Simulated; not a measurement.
# Ir4Cm2, PBE: a self-consistent calculation at fixed positions

Program: an electronic-structure code (development build), plane waves with its own PAW datasets. The cell is strained, with displaced atoms. It was generated, and needn't be a real material.

## Input

Lengths are in Å, energies in eV and positions fractional. Keys for the starting density, mixing and convergence are left out.

```yaml
crystal:
  lattice:
    - [-0.061997, 3.656631, 3.619347]
    - [3.931967, -0.197504, 3.754854]
    - [3.866868, 3.727039, -0.132404]
  atoms:
    - { symbol: Ir, position: [0.634639, 0.537492, 0.708012] }
    - { symbol: Ir, position: [0.171427, 0.620976, 0.611138] }
    - { symbol: Ir, position: [0.566028, 0.683537, 0.10699] }
    - { symbol: Ir, position: [0.613568, 0.173133, 0.64004] }
    - { symbol: Cm, position: [0.009542, 0.940134, 0.950653] }
    - { symbol: Cm, position: [0.207016, 0.279042, 0.226361] }
kpoints:
  mp_grid: { grid: [4, 4, 4], shift: [0.5, 0.0, 0.0] }
magnetization:
  spin_polarized: false
scf:
  occupations: { method: fermi_dirac }
  lower_state_search: "off"
hamiltonian:
  pseudopotentials: { kind: paw }
  xc: pbe
basis:
  ecutwfc: 420
```

## Result

- Free energy: -80122.6915 eV per cell, -13353.7819 eV per atom (its zero depends on the PAW datasets)
- Energy extrapolated to zero smearing: -80122.2022 eV per cell
- Valence electrons: 104
- k-points at the start of the run: 32
- Spin: not polarised

Electrons near each atom are the smooth valence density's integral over a sphere (radii in Å: Ir 1.40, Cm 1.40). The spheres may overlap, only waves up to 11 Å⁻¹ are summed, and the values aren't ionic charges.

| Atom | Electrons |
|---|---|
| Ir 1 | 16.49 |
| Ir 2 | 16.27 |
| Ir 3 | 16.19 |
| Ir 4 | 16.40 |
| Cm 5 | 15.78 |
| Cm 6 | 15.65 |

Long-wave Fourier components of the smooth valence density, as its integral over the cell times exp(-iG·r), in electrons:

| h k l | d, Å | Re | Im |
|---|---|---|---|
| 0 1 0 | 4.569 | -11.8 | 4.48 |
| 0 0 1 | 4.469 | 2.93 | 14.2 |
| 1 0 0 | 4.350 | -7.77 | -1.27 |
| 1 1 1 | 4.259 | -13.4 | 5.69 |
| 0 1 1 | 3.929 | 6.81 | 6.89 |
| 1 0 1 | 3.782 | -9.38 | -1.51 |
| 1 1 0 | 3.746 | 11.0 | 3.32 |
| 1 -1 0 | 2.771 | 12.8 | 0.57 |
| 0 1 -1 | 2.761 | 13.3 | 11.2 |
| 1 0 -1 | 2.712 | 16.2 | 4.39 |
| 1 2 1 | 2.710 | 15.5 | 4.92 |
| 1 1 2 | 2.681 | 13.4 | 8.20 |
| 2 1 1 | 2.572 | 13.4 | 14.6 |
| 0 2 1 | 2.388 | 11.3 | 26.2 |

This state isn't known to be the ground state.
